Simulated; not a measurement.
# Sn7O16, r2SCAN +U: a self-consistent calculation at fixed positions

Program: an electronic-structure code (development build), plane waves with its own PAW datasets. The cell is a crystal's, with a point defect. It was generated, and needn't be a real material.

## Input

Lengths are in Å, energies in eV and positions fractional. Keys for the starting density, mixing and convergence are left out.

```yaml
crystal:
  lattice:
    - [4.75562465, 4.75562465, 0.0]
    - [-4.75562465, 4.75562465, 0.0]
    - [0.0, 0.0, 6.27742454]
  atoms:
    - { symbol: Sn, position: [0.0, 0.994230892, 0.506562698] }
    - { symbol: Sn, position: [0.5, 0.5, 0.0] }
    - { symbol: Sn, position: [0.5, 0.5, 0.5] }
    - { symbol: Sn, position: [0.5, 0.0, 0.25] }
    - { symbol: Sn, position: [0.5, 0.0, 0.75] }
    - { symbol: Sn, position: [0.0, 0.508405811, 0.249589689] }
    - { symbol: Sn, position: [0.0, 0.5, 0.75] }
    - { symbol: O, position: [0.321421514, 0.0, 0.0] }
    - { symbol: O, position: [0.304, 0.0, 0.5] }
    - { symbol: O, position: [0.804, 0.5, 0.0] }
    - { symbol: O, position: [0.804, 0.5, 0.5] }
    - { symbol: O, position: [0.678578486, 0.0, 0.0] }
    - { symbol: O, position: [0.696, 0.0, 0.5] }
    - { symbol: O, position: [0.196, 0.5, 0.0] }
    - { symbol: O, position: [0.196, 0.5, 0.5] }
    - { symbol: O, position: [0.5, 0.696, 0.25] }
    - { symbol: O, position: [0.5, 0.696, 0.75] }
    - { symbol: O, position: [0.0, 0.207205045, 0.264292149], spin: 1.0 }
    - { symbol: O, position: [0.0, 0.207205045, 0.735707851] }
    - { symbol: O, position: [0.5, 0.304, 0.25] }
    - { symbol: O, position: [0.5, 0.304, 0.75] }
    - { symbol: O, position: [0.0, 0.792794955, 0.264292149] }
    - { symbol: O, position: [0.0, 0.792794955, 0.735707851] }
kpoints:
  mp_grid: { grid: [3, 3, 3], shift: [0.0, 0.0, 0.0] }
magnetization:
  spin_polarized: true
scf:
  occupations: { method: fermi_dirac }
hamiltonian:
  pseudopotentials: { kind: paw }
  xc: r2scan
  hubbard:
    projectors: all-electron-ortho-atomic
    sites: [{ species: O, l: p, u_eff: 8.36 }]
basis:
  ecutwfc: 500
total_charge: -3
```

## Result

- Free energy: -51291.0678 eV per cell, -2230.0464 eV per atom (its zero depends on the PAW datasets)
- Energy extrapolated to zero smearing: -51291.0678 eV per cell
- Valence electrons: 197
- k-points at the start of the run: 14 (the crystal's symmetry wasn't imposed)
- Spin: collinear
- Total spin moment of the cell: about 1.1 μB

Electrons near each atom are the smooth valence density's integral over a sphere (radii in Å: Sn 1.40, O 0.95). The spheres may overlap, only waves up to 11 Å⁻¹ are summed, and the values aren't ionic charges. The spin moments are the program's own, from other spheres that don't overlap.

| Atom | Electrons | Spin moment, μB |
|---|---|---|
| Sn 1 | 12.70 | 0.00 |
| Sn 2 | 12.66 | 0.00 |
| Sn 3 | 12.70 | 0.00 |
| Sn 4 | 12.87 | 0.00 |
| Sn 5 | 12.86 | 0.00 |
| Sn 6 | 12.86 | 0.00 |
| Sn 7 | 12.87 | 0.00 |
| O 8 | 5.91 | 0.00 |
| O 9 | 5.96 | 0.00 |
| O 10 | 5.96 | 0.00 |
| O 11 | 5.97 | 0.01 |
| O 12 | 5.91 | 0.00 |
| O 13 | 5.96 | 0.00 |
| O 14 | 5.96 | 0.00 |
| O 15 | 5.97 | 0.01 |
| O 16 | 5.96 | 0.00 |
| O 17 | 5.96 | 0.00 |
| O 18 | 5.57 | 0.83 |
| O 19 | 5.87 | 0.03 |
| O 20 | 5.97 | 0.00 |
| O 21 | 5.96 | 0.00 |
| O 22 | 5.91 | 0.00 |
| O 23 | 5.90 | 0.00 |

Long-wave Fourier components of the smooth valence density, as its integral over the cell times exp(-iG·r), in electrons:

| h k l | d, Å | Re | Im |
|---|---|---|---|
| 0 1 0 | 6.726 | -13.0 | 1.36 |
| 1 0 0 | 6.726 | -12.9 | 0.00 |
| 0 0 1 | 6.277 | -13.3 | 0.78 |
| 1 1 0 | 4.756 | -13.2 | 1.32 |
| 1 -1 0 | 4.756 | -13.2 | -1.32 |
| 0 1 1 | 4.589 | -9.61 | 0.12 |
| 0 1 -1 | 4.589 | -11.3 | -0.88 |
| 1 0 1 | 4.589 | -13.4 | 0.80 |
| 1 0 -1 | 4.589 | -13.4 | -0.79 |
| 1 1 1 | 3.791 | -10.1 | 0.11 |
| 1 1 -1 | 3.791 | -11.7 | -0.81 |
| 1 -1 1 | 3.791 | -11.7 | 0.81 |
| 1 -1 -1 | 3.791 | -10.1 | -0.11 |
| 0 2 0 | 3.363 | 67.8 | -0.06 |

This state isn't known to be the ground state.
